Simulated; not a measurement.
# Cu4S4, r2SCAN: a self-consistent calculation at fixed positions

Program: an electronic-structure code (development build), plane waves with its own PAW datasets. The cell is a known structure type with other elements put in, at an estimated volume. It was generated, and needn't be a real material.

## Input

Lengths are in Å, energies in eV and positions fractional. Keys for the starting density, mixing and convergence are left out.

```yaml
crystal:
  lattice:
    - [1.90994113, 3.30812123, 0.0]
    - [-1.90994214, 3.30812123, 6.25608774]
    - [3.81988327, 0.0, 6.25608774]
  atoms:
    - { symbol: Cu, position: [0.0, 0.6667, 0.3333] }
    - { symbol: Cu, position: [0.5, 0.1667, 0.8333] }
    - { symbol: Cu, position: [0.24995, 0.08335, 0.41665] }
    - { symbol: Cu, position: [0.74995, 0.58335, 0.91665] }
    - { symbol: S, position: [0.3126, 0.3541, 0.0207] }
    - { symbol: S, position: [0.8126, 0.8541, 0.5207] }
    - { symbol: S, position: [0.06255, 0.27075, 0.60405] }
    - { symbol: S, position: [0.56255, 0.77075, 0.10405] }
kpoints:
  mp_grid: { grid: [5, 3, 3], shift: [0.0, 0.0, 0.0] }
magnetization:
  spin_polarized: true
scf:
  occupations: { method: fermi_dirac }
hamiltonian:
  pseudopotentials: { kind: paw }
  xc: r2scan
basis:
  ecutwfc: 500
```

## Result

- Free energy: -30149.7448 eV per cell, -3768.7181 eV per atom (its zero depends on the PAW datasets)
- Energy extrapolated to zero smearing: -30149.6029 eV per cell
- Valence electrons: 100
- k-points at the start of the run: 23
- Spin: collinear, with every site's spin moment under 0.01 μB

Electrons near each atom are the smooth valence density's integral over a sphere (radii in Å: Cu 1.40, S 1.32). The spheres may overlap, only waves up to 11 Å⁻¹ are summed, and the values aren't ionic charges.

| Atom | Electrons |
|---|---|
| Cu 1 | 18.58 |
| Cu 2 | 18.58 |
| Cu 3 | 18.58 |
| Cu 4 | 18.58 |
| S 5 | 5.32 |
| S 6 | 5.32 |
| S 7 | 5.32 |
| S 8 | 5.32 |

Long-wave Fourier components of the smooth valence density, as its integral over the cell times exp(-iG·r), in electrons:

| h k l | d, Å | Re | Im |
|---|---|---|---|
| 1 1 0 | 3.308 | -36.2 | 0.00 |
| 0 1 -1 | 3.308 | -36.2 | 0.01 |
| 1 0 1 | 3.308 | -36.2 | -0.01 |
| 0 2 2 | 3.128 | 59.0 | 11.1 |
| 1 0 -1 | 2.924 | -6.05 | 43.6 |
| 1 2 1 | 2.924 | 6.05 | 43.6 |
| 0 0 2 | 2.924 | 6.03 | 43.6 |
| 0 2 0 | 2.924 | -6.06 | -43.6 |
| 1 -1 0 | 2.924 | 6.06 | -43.6 |
| 1 1 2 | 2.924 | -6.03 | -43.6 |
| 1 3 2 | 2.273 | -25.0 | -2.60 |
| 1 -1 -2 | 2.273 | -25.0 | 2.60 |
| 0 1 3 | 2.273 | -25.0 | -2.61 |
| 0 3 1 | 2.273 | -25.0 | -2.60 |

This state isn't known to be the ground state.
